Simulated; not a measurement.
# Th2O2Te2, PBE: a self-consistent calculation at fixed positions

Program: an electronic-structure code (development build), plane waves with its own PAW datasets. The cell matches entry 9009187 of the Crystallography Open Database, at 1.011 times its volume per atom.

## Input

Lengths are in Å, energies in eV and positions fractional. Keys for the starting density, mixing and convergence are left out.

```yaml
crystal:
  lattice:
    - [4.133171, 0.0, 0.0]
    - [0.0, 4.133171, 0.0]
    - [0.0, 0.0, 7.576811]
  atoms:
    - { symbol: Th, position: [0.0, 0.5, 0.18] }
    - { symbol: Th, position: [0.5, 0.0, 0.82] }
    - { symbol: O, position: [0.0, 0.0, 0.0] }
    - { symbol: O, position: [0.5, 0.5, 0.0] }
    - { symbol: Te, position: [0.0, 0.5, 0.63] }
    - { symbol: Te, position: [0.5, 0.0, 0.37] }
kpoints:
  mp_grid: { grid: [4, 4, 3], shift: [0.0, 0.0, 0.0] }
magnetization:
  spin_polarized: false
scf:
  occupations: { method: fermi_dirac }
  lower_state_search: "off"
hamiltonian:
  pseudopotentials: { kind: paw }
  xc: pbe
basis:
  ecutwfc: 420
```

## Result

- Free energy: -41572.7078 eV per cell, -6928.7846 eV per atom (its zero depends on the PAW datasets)
- Energy extrapolated to zero smearing: -41572.7010 eV per cell
- Valence electrons: 68
- k-points at the start of the run: 12
- Spin: not polarised

Electrons near each atom are the smooth valence density's integral over a sphere (radii in Å: Th 1.40, O 0.95, Te 1.40). The spheres may overlap, only waves up to 11 Å⁻¹ are summed, and the values aren't ionic charges.

| Atom | Electrons |
|---|---|
| Th 1 | 8.49 |
| Th 2 | 8.49 |
| O 3 | 5.68 |
| O 4 | 5.68 |
| Te 5 | 14.27 |
| Te 6 | 14.27 |

Long-wave Fourier components of the smooth valence density, as its integral over the cell times exp(-iG·r), in electrons:

| h k l | d, Å | Re | Im |
|---|---|---|---|
| 0 0 1 | 7.577 | -0.12 | 0.00 |
| 0 0 2 | 3.788 | 1.39 | 0.00 |
| 0 1 1 | 3.628 | 0.00 | -6.39 |
| 0 1 -1 | 3.628 | 0.00 | 6.39 |
| 1 0 1 | 3.628 | 0.00 | 6.39 |
| 1 0 -1 | 3.628 | 0.00 | -6.39 |
| 1 1 0 | 2.923 | -16.7 | 0.00 |
| 1 -1 0 | 2.923 | -16.7 | 0.00 |
| 0 1 2 | 2.793 | 0.00 | 22.7 |
| 0 1 -2 | 2.793 | 0.00 | -22.7 |
| 1 0 2 | 2.793 | 0.00 | -22.7 |
| 1 0 -2 | 2.793 | 0.00 | 22.7 |
| 1 1 1 | 2.727 | 17.6 | 0.00 |
| 1 1 -1 | 2.727 | 17.6 | 0.00 |

This state isn't known to be the ground state.
